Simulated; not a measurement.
# CrF6Mg, r2SCAN +U: a self-consistent calculation at fixed positions

Program: an electronic-structure code (development build), plane waves with its own PAW datasets. The cell matches entry 1525281 of the Crystallography Open Database, at 0.965 times its volume per atom.

## Input

Lengths are in Å, energies in eV and positions fractional. Keys for the starting density, mixing and convergence are left out.

```yaml
crystal:
  lattice:
    - [2.51511125, 1.45210499, 4.32869864]
    - [-2.51511125, 1.45210499, 4.32869864]
    - [0.0, -2.90420009, 4.32869864]
  atoms:
    - { symbol: Cr, position: [0.0, 0.0, 0.0] }
    - { symbol: F, position: [0.245, 0.655, 0.86] }
    - { symbol: F, position: [0.86, 0.245, 0.655] }
    - { symbol: F, position: [0.655, 0.86, 0.245] }
    - { symbol: F, position: [0.755, 0.345, 0.14] }
    - { symbol: F, position: [0.14, 0.755, 0.345] }
    - { symbol: F, position: [0.345, 0.14, 0.755] }
    - { symbol: Mg, position: [0.5, 0.5, 0.5] }
kpoints:
  mp_grid: { grid: [4, 4, 4], shift: [0.0, 0.0, 0.0] }
magnetization:
  spin_polarized: true
scf:
  occupations: { method: fermi_dirac, width: 0.0268 }
hamiltonian:
  pseudopotentials: { kind: paw }
  xc: r2scan
  hubbard: { projectors: atomic, sites: [{ species: Cr, l: d, u_eff: 4.28 }] }
basis:
  ecutwfc: 500
```

## Result

- Free energy: -10171.5387 eV per cell, -1271.4423 eV per atom (its zero depends on the PAW datasets)
- Energy extrapolated to zero smearing: -10171.5387 eV per cell
- Valence electrons: 66
- k-points at the start of the run: 14
- Spin: collinear
- Total spin moment of the cell: about 2.0 μB

Electrons near each atom are the smooth valence density's integral over a sphere (radii in Å: Cr 1.40, F 0.96, Mg 1.40). The spheres may overlap, only waves up to 11 Å⁻¹ are summed, and the values aren't ionic charges. The spin moments are the program's own, from other spheres that don't overlap.

| Atom | Electrons | Spin moment, μB |
|---|---|---|
| Cr 1 | 15.04 | 1.73 |
| F 2 | 6.78 | -0.02 |
| F 3 | 6.78 | -0.02 |
| F 4 | 6.78 | -0.02 |
| F 5 | 6.78 | -0.02 |
| F 6 | 6.78 | -0.02 |
| F 7 | 6.78 | -0.02 |
| Mg 8 | 10.21 | 0.00 |

Eigenvalues of the Hubbard occupation matrices (spin up; spin down):

- Cr 1 3d: 0.42 0.50 0.50 0.97 0.97; 0.21 0.21 0.26 0.44 0.44

Long-wave Fourier components of the smooth valence density, as its integral over the cell times exp(-iG·r), in electrons:

| h k l | d, Å | Re | Im |
|---|---|---|---|
| 1 1 1 | 4.329 | 5.19 | 0.00 |
| 0 0 1 | 4.130 | 4.03 | 0.00 |
| 0 1 0 | 4.130 | 4.03 | 0.00 |
| 1 0 0 | 4.130 | 4.03 | 0.00 |
| 0 1 1 | 3.618 | 24.7 | 0.00 |
| 1 1 0 | 3.618 | 24.7 | 0.00 |
| 1 0 1 | 3.618 | 24.7 | 0.00 |
| 1 2 1 | 2.603 | 8.92 | 0.00 |
| 1 1 2 | 2.603 | 8.92 | 0.00 |
| 2 1 1 | 2.603 | 8.92 | 0.00 |
| 0 1 -1 | 2.515 | 1.58 | 0.00 |
| 1 0 -1 | 2.515 | 1.58 | 0.00 |
| 1 -1 0 | 2.515 | 1.58 | 0.00 |
| 1 2 2 | 2.231 | 0.85 | 0.00 |

This state isn't known to be the ground state.
